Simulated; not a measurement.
# WTa2S4, r2SCAN: a self-consistent calculation at fixed positions

Program: an electronic-structure code (development build), plane waves with its own PAW datasets. The cell is a known structure type with other elements put in, then strained and with its atoms displaced. It was generated, and needn't be a real material.

## Input

Lengths are in Å, energies in eV and positions fractional. Keys for the starting density, mixing and convergence are left out.

```yaml
crystal:
  lattice:
    - [0.020525, 5.601733, -0.001096]
    - [5.765604, 0.020525, -0.093847]
    - [2.979845, 2.812143, -5.393326]
  atoms:
    - { symbol: W, position: [0.01538, 0.986913, 0.00153] }
    - { symbol: Ta, position: [0.002503, 0.50416, 0.011011] }
    - { symbol: Ta, position: [0.482385, 0.961517, 0.01158] }
    - { symbol: S, position: [0.303755, 0.336258, 0.781958] }
    - { symbol: S, position: [0.652671, 0.129738, 0.229211] }
    - { symbol: S, position: [0.870317, 0.87447, 0.755004] }
    - { symbol: S, position: [0.112296, 0.636783, 0.224974] }
kpoints:
  mp_grid: { grid: [4, 4, 4], shift: [0.0, 0.5, 0.0] }
magnetization:
  spin_polarized: false
scf:
  occupations: { method: fermi_dirac, width: 0.0793 }
  lower_state_search: "off"
hamiltonian:
  pseudopotentials: { kind: paw }
  xc: r2scan
basis:
  ecutwfc: 500
```

## Result

- Free energy: -33910.0875 eV per cell, -4844.2982 eV per atom (its zero depends on the PAW datasets)
- Energy extrapolated to zero smearing: -33910.0380 eV per cell
- Valence electrons: 64
- k-points at the start of the run: 32
- Spin: not polarised

Electrons near each atom are the smooth valence density's integral over a sphere (radii in Å: W 1.40, Ta 1.40, S 1.32). The spheres may overlap, only waves up to 11 Å⁻¹ are summed, and the values aren't ionic charges.

| Atom | Electrons |
|---|---|
| W 1 | 13.35 |
| Ta 2 | 11.61 |
| Ta 3 | 11.40 |
| S 4 | 5.95 |
| S 5 | 5.54 |
| S 6 | 5.54 |
| S 7 | 6.11 |

Long-wave Fourier components of the smooth valence density, as its integral over the cell times exp(-iG·r), in electrons:

| h k l | d, Å | Re | Im |
|---|---|---|---|
| 0 0 1 | 5.344 | 33.9 | -1.52 |
| 0 1 1 | 5.143 | 11.1 | 3.66 |
| 0 1 0 | 5.005 | 11.6 | 3.05 |
| 1 0 1 | 4.962 | 12.5 | -2.34 |
| 1 0 0 | 4.961 | 13.2 | -2.52 |
| 1 1 1 | 4.031 | -6.62 | -3.11 |
| 1 -1 0 | 4.002 | -7.50 | 0.03 |
| 1 1 2 | 3.254 | -4.13 | -12.2 |
| 1 -1 -1 | 3.239 | -5.79 | -13.0 |
| 1 1 0 | 3.183 | -7.03 | 8.50 |
| 1 -1 1 | 3.170 | -6.94 | 11.6 |
| 0 1 2 | 3.075 | 7.92 | 2.11 |
| 1 0 2 | 3.006 | 6.82 | -2.26 |
| 1 0 -1 | 3.006 | 6.55 | -2.41 |

This state isn't known to be the ground state.
